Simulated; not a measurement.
# Os4Zr2, LDA: a self-consistent calculation at fixed positions

Program: an electronic-structure code (development build), plane waves with its own PAW datasets. The cell is a known structure type with other elements put in, then strained and with its atoms displaced. It was generated, and needn't be a real material.

## Input

Lengths are in Å, energies in eV and positions fractional. Keys for the starting density, mixing and convergence are left out.

```yaml
crystal:
  lattice:
    - [0.029747, 3.677267, 3.677876]
    - [3.608556, 0.104451, 3.603171]
    - [3.716188, 3.710195, -0.003181]
  atoms:
    - { symbol: Os, position: [0.643212, 0.606915, 0.635525], spin: 2, spin_axis: [1.0, 0.0, 0.0] }
    - { symbol: Os, position: [0.13508, 0.635617, 0.631081], spin: 2, spin_axis: [-0.5, 0.86602, 0.0] }
    - { symbol: Os, position: [0.627613, 0.625383, 0.125453], spin: 2, spin_axis: [-0.49999, -0.86603, 0.0] }
    - { symbol: Os, position: [0.629305, 0.137125, 0.636542], spin: 2, spin_axis: [1.0, 1.0e-05, 0.0] }
    - { symbol: Zr, position: [0.981066, 0.01157, 0.014894] }
    - { symbol: Zr, position: [0.236992, 0.289519, 0.246695] }
kpoints:
  mp_grid: { grid: [4, 5, 4], shift: [0.5, 0.0, 0.5] }
magnetization:
  noncollinear: true
  spin_orbit: false
scf:
  occupations: { method: methfessel_paxton, width: 0.0105 }
hamiltonian:
  pseudopotentials: { kind: paw }
  xc: lda
basis:
  ecutwfc: 420
```

## Result

- Free energy: -52630.4970 eV per cell, -8771.7495 eV per atom (its zero depends on the PAW datasets)
- Energy extrapolated to zero smearing: -52630.4970 eV per cell
- Valence electrons: 88
- k-points at the start of the run: 40
- Spin: spinor wavefunctions, with every site's spin moment under 0.01 μB

Electrons near each atom are the smooth valence density's integral over a sphere (radii in Å: Os 1.40, Zr 1.40). The spheres may overlap, only waves up to 11 Å⁻¹ are summed, and the values aren't ionic charges.

| Atom | Electrons |
|---|---|
| Os 1 | 15.32 |
| Os 2 | 15.29 |
| Os 3 | 15.28 |
| Os 4 | 15.37 |
| Zr 5 | 10.18 |
| Zr 6 | 10.18 |

Long-wave Fourier components of the smooth valence density, as its integral over the cell times exp(-iG·r), in electrons:

| h k l | d, Å | Re | Im |
|---|---|---|---|
| 0 0 1 | 4.262 | -7.00 | 9.30 |
| 1 1 1 | 4.257 | -9.73 | -6.37 |
| 1 0 0 | 4.211 | -7.14 | 10.4 |
| 0 1 0 | 4.097 | -11.5 | 7.13 |
| 0 1 1 | 3.645 | 1.13 | 0.38 |
| 1 1 0 | 3.641 | 2.41 | 1.36 |
| 1 0 1 | 3.639 | -1.68 | -0.37 |
| 1 1 2 | 2.626 | 9.44 | -3.63 |
| 1 0 -1 | 2.605 | 9.63 | 1.65 |
| 2 1 1 | 2.600 | 9.89 | 1.39 |
| 0 1 -1 | 2.548 | 9.13 | -0.01 |
| 1 2 1 | 2.548 | 9.07 | -2.81 |
| 1 -1 0 | 2.528 | 8.79 | 0.26 |
| 0 1 2 | 2.230 | 13.0 | 11.8 |

This state isn't known to be the ground state.
